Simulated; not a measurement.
# TlCs2F5Bi, a composed functional: a self-consistent calculation at fixed positions

Program: an electronic-structure code (development build), plane waves with its own PAW datasets. The cell is a crystal's, with a point defect. It was generated, and needn't be a real material.

## Input

Lengths are in Å, energies in eV and positions fractional. Keys for the starting density, mixing and convergence are left out.

```yaml
crystal:
  lattice:
    - [0.019643, 4.865646, 4.904849]
    - [4.811276, -0.021057, 4.94555]
    - [4.715782, 4.810852, 0.074438]
  atoms:
    - { symbol: Tl, position: [0.503679, 0.490712, 0.508155] }
    - { symbol: Cs, position: [0.2503, 0.258968, 0.247329] }
    - { symbol: Cs, position: [0.757073, 0.756233, 0.741162] }
    - { symbol: F, position: [0.778465, 0.21554, 0.235001] }
    - { symbol: F, position: [0.218474, 0.767467, 0.24081] }
    - { symbol: F, position: [0.23693, 0.76507, 0.765285] }
    - { symbol: F, position: [0.765721, 0.237913, 0.757589] }
    - { symbol: F, position: [0.234989, 0.226775, 0.767128] }
    - { symbol: Bi, position: [0.995509, 0.011511, 0.990338] }
kpoints:
  mp_grid: { grid: [2, 2, 2], shift: [0, 0, 0] }
magnetization:
  spin_polarized: false
scf:
  occupations: { method: fermi_dirac }
hamiltonian:
  pseudopotentials: { kind: paw }
  xc: { exchange: pbesol, correlation: pbesol, exx: { coeff: 0.264 } }
basis:
  ecutwfc: 420
```

## Result

The hybrid ran on the mesh above. Its free energy and density were then corrected to a 3×3×4 mesh, by adding the change that a PBEsol run showed between the two meshes.

- Free energy: -38876.6604 eV per cell, -4319.6289 eV per atom (its zero depends on the PAW datasets)
- Valence electrons: 81
- k-points at the start of the run: 8
- Spin: not polarised

Electrons near each atom are the smooth valence density's integral over a sphere (radii in Å: Tl 1.40, Cs 1.40, F 0.96, Bi 1.40). The spheres may overlap, only waves up to 11 Å⁻¹ are summed, and the values aren't ionic charges.

| Atom | Electrons |
|---|---|
| Tl 1 | 11.18 |
| Cs 2 | 6.67 |
| Cs 3 | 6.67 |
| F 4 | 6.73 |
| F 5 | 6.70 |
| F 6 | 6.72 |
| F 7 | 6.72 |
| F 8 | 6.69 |
| Bi 9 | 12.70 |

Long-wave Fourier components of the smooth valence density, as its integral over the cell times exp(-iG·r), in electrons:

| h k l | d, Å | Re | Im |
|---|---|---|---|
| 0 1 0 | 5.638 | 5.52 | -7.80 |
| 1 1 1 | 5.603 | 5.35 | -6.08 |
| 1 0 0 | 5.573 | 5.94 | -5.99 |
| 0 0 1 | 5.489 | 3.76 | 7.72 |
| 1 1 0 | 4.887 | 29.5 | -0.26 |
| 1 0 1 | 4.848 | 16.6 | -1.31 |
| 0 1 1 | 4.752 | 16.8 | -0.56 |
| 2 1 1 | 3.454 | 19.0 | -3.09 |
| 1 2 1 | 3.449 | 19.1 | -2.94 |
| 0 1 -1 | 3.429 | 18.5 | -1.42 |
| 1 -1 0 | 3.421 | 7.49 | 0.60 |
| 1 1 2 | 3.367 | 6.75 | -0.25 |
| 1 0 -1 | 3.367 | 18.3 | -0.60 |
| 2 2 1 | 2.958 | 2.25 | 5.00 |

This state isn't known to be the ground state.
